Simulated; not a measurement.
# Au4Ho4, PBE: a self-consistent calculation at fixed positions

Program: an electronic-structure code (development build), plane waves with its own PAW datasets. The cell is a slab in vacuum. It was generated, and needn't be a real material.

## Input

Lengths are in Å, energies in eV and positions fractional. Keys for the starting density, mixing and convergence are left out.

```yaml
crystal:
  lattice:
    - [3.542921, 0.0, 0.0]
    - [0.00287, 3.518671, 0.0]
    - [0.0, 0.0, 29.33446591]
  atoms:
    - { symbol: Au, position: [0.989161, 0.011944, 0.28976154], spin: 0.0 }
    - { symbol: Au, position: [0.992271, 0.003183, 0.40995854], spin: 0.0 }
    - { symbol: Au, position: [0.966374, 0.99658, 0.53113193], spin: 0.0 }
    - { symbol: Au, position: [0.949799, 0.006327, 0.65315326], spin: 0.0 }
    - { symbol: Ho, position: [0.495929, 0.509171, 0.35265921], spin: 4.0 }
    - { symbol: Ho, position: [0.468795, 0.486324, 0.47155122], spin: -4.0 }
    - { symbol: Ho, position: [0.47588, 0.49191, 0.58966617], spin: 4.0 }
    - { symbol: Ho, position: [0.453283, 0.500665, 0.71023846], spin: -4.0 }
kpoints:
  mp_grid: { grid: [5, 5, 1], shift: [0.0, 0.0, 0.0] }
magnetization:
  spin_polarized: true
scf:
  occupations: { method: fermi_dirac }
hamiltonian:
  pseudopotentials: { kind: paw }
  xc: pbe
efield:
  axis: 3
  dipole_correction: true
basis:
  ecutwfc: 420
```

## Result

- Free energy: -97879.7192 eV per cell, -12234.9649 eV per atom (its zero depends on the PAW datasets)
- Energy extrapolated to zero smearing: -97879.4741 eV per cell
- Valence electrons: 160
- k-points at the start of the run: 13
- Spin: collinear
- Total spin moment of the cell: about 0.0 μB

Electrons near each atom are the smooth valence density's integral over a sphere (radii in Å: Au 1.40, Ho 1.40). The spheres may overlap, only waves up to 11 Å⁻¹ are summed, and the values aren't ionic charges. The spin moments are the program's own, from other spheres that don't overlap.

| Atom | Electrons | Spin moment, μB |
|---|---|---|
| Au 1 | 17.74 | -0.01 |
| Au 2 | 17.94 | 0.00 |
| Au 3 | 17.95 | 0.00 |
| Au 4 | 17.94 | -0.01 |
| Ho 5 | 18.91 | 3.52 |
| Ho 6 | 18.93 | -3.55 |
| Ho 7 | 18.92 | 3.57 |
| Ho 8 | 18.89 | -3.44 |

Long-wave Fourier components of the smooth valence density, as its integral over the cell times exp(-iG·r), in electrons:

| h k l | d, Å | Re | Im |
|---|---|---|---|
| 0 0 1 | 29.334 | -106 | 1.72 |
| 0 0 2 | 14.667 | 6.69 | -0.30 |
| 0 0 3 | 9.778 | 34.5 | -2.16 |
| 0 0 4 | 7.334 | -6.14 | 1.48 |
| 0 0 5 | 5.867 | -20.8 | 2.33 |
| 0 0 6 | 4.889 | 6.72 | -4.66 |
| 0 0 7 | 4.191 | 14.6 | 1.70 |
| 0 0 8 | 3.667 | -6.89 | 4.68 |
| 1 0 0 | 3.543 | -6.27 | -1.35 |
| 0 1 0 | 3.519 | -6.34 | -2.64 |
| 1 0 1 | 3.517 | 6.70 | -13.9 |
| 1 0 -1 | 3.517 | 3.07 | 14.3 |
| 0 1 1 | 3.494 | 4.81 | -12.3 |
| 0 1 -1 | 3.494 | 4.65 | 16.0 |

This state isn't known to be the ground state. An open f shell has many self-consistent states, and a run often ends in a higher one.
